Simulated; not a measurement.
# Ba2O6NaZr, a composed functional: a self-consistent calculation at fixed positions

Program: an electronic-structure code (development build), plane waves with its own PAW datasets. The cell is disordered. It was generated, and needn't be a real material.

## Input

Lengths are in Å, energies in eV and positions fractional. Keys for the starting density, mixing and convergence are left out.

```yaml
crystal:
  lattice:
    - [6.032177, 1.301594, 0.667034]
    - [0.028885, 5.834898, -0.158014]
    - [-0.132072, -0.59047, 4.36536]
  atoms:
    - { symbol: Ba, position: [0.760748, 0.683954, 0.669165] }
    - { symbol: Ba, position: [0.191023, 0.776052, 0.108971] }
    - { symbol: O, position: [0.24071, 0.353911, 0.222709] }
    - { symbol: O, position: [0.491953, 0.389962, 0.99548] }
    - { symbol: O, position: [0.069661, 0.995793, 0.665172] }
    - { symbol: O, position: [0.829038, 0.216354, 0.564348] }
    - { symbol: O, position: [0.281443, 0.29672, 0.831238] }
    - { symbol: O, position: [0.108265, 0.345281, 0.558166] }
    - { symbol: Na, position: [0.913689, 0.28857, 0.070085] }
    - { symbol: Zr, position: [0.558174, 0.079583, 0.273868] }
kpoints:
  mp_grid: { grid: [3, 3, 4], shift: [0.5, 0.5, 0.5] }
magnetization:
  spin_polarized: false
scf:
  occupations: { method: gaussian, width: 0.0226 }
  lower_state_search: "off"
hamiltonian:
  pseudopotentials: { kind: paw }
  xc: { exchange: r2scan, correlation: pbesol }
basis:
  ecutwfc: 500
```

## Result

- Free energy: -21046.5217 eV per cell, -2104.6522 eV per atom (its zero depends on the PAW datasets)
- Energy extrapolated to zero smearing: -21046.5205 eV per cell
- Valence electrons: 77
- k-points at the start of the run: 18
- Spin: not polarised

Electrons near each atom are the smooth valence density's integral over a sphere (radii in Å: Ba 1.40, O 0.95, Na 1.40, Zr 1.40). The spheres may overlap, only waves up to 11 Å⁻¹ are summed, and the values aren't ionic charges.

| Atom | Electrons |
|---|---|
| Ba 1 | 7.49 |
| Ba 2 | 7.49 |
| O 3 | 5.62 |
| O 4 | 5.60 |
| O 5 | 5.56 |
| O 6 | 5.53 |
| O 7 | 5.55 |
| O 8 | 5.57 |
| Na 9 | 8.59 |
| Zr 10 | 9.89 |

Long-wave Fourier components of the smooth valence density, as its integral over the cell times exp(-iG·r), in electrons:

| h k l | d, Å | Re | Im |
|---|---|---|---|
| 1 0 0 | 6.044 | 6.92 | -4.13 |
| 0 1 0 | 5.617 | -0.95 | -21.9 |
| 1 1 0 | 4.665 | -2.85 | 2.13 |
| 0 0 1 | 4.333 | 3.55 | -1.90 |
| 0 1 -1 | 3.765 | -3.34 | 0.35 |
| 1 -1 0 | 3.722 | 1.63 | 5.97 |
| 1 0 1 | 3.675 | -7.93 | 2.14 |
| 1 0 -1 | 3.386 | -4.06 | -13.2 |
| 1 1 -1 | 3.308 | -1.09 | 0.66 |
| 0 1 1 | 3.172 | -9.49 | -3.59 |
| 1 -1 1 | 3.094 | 3.27 | 11.7 |
| 1 1 1 | 3.057 | 11.5 | 4.35 |
| 2 0 0 | 3.022 | -1.09 | -2.68 |
| 2 1 0 | 2.949 | 13.4 | -10.4 |

This state isn't known to be the ground state.
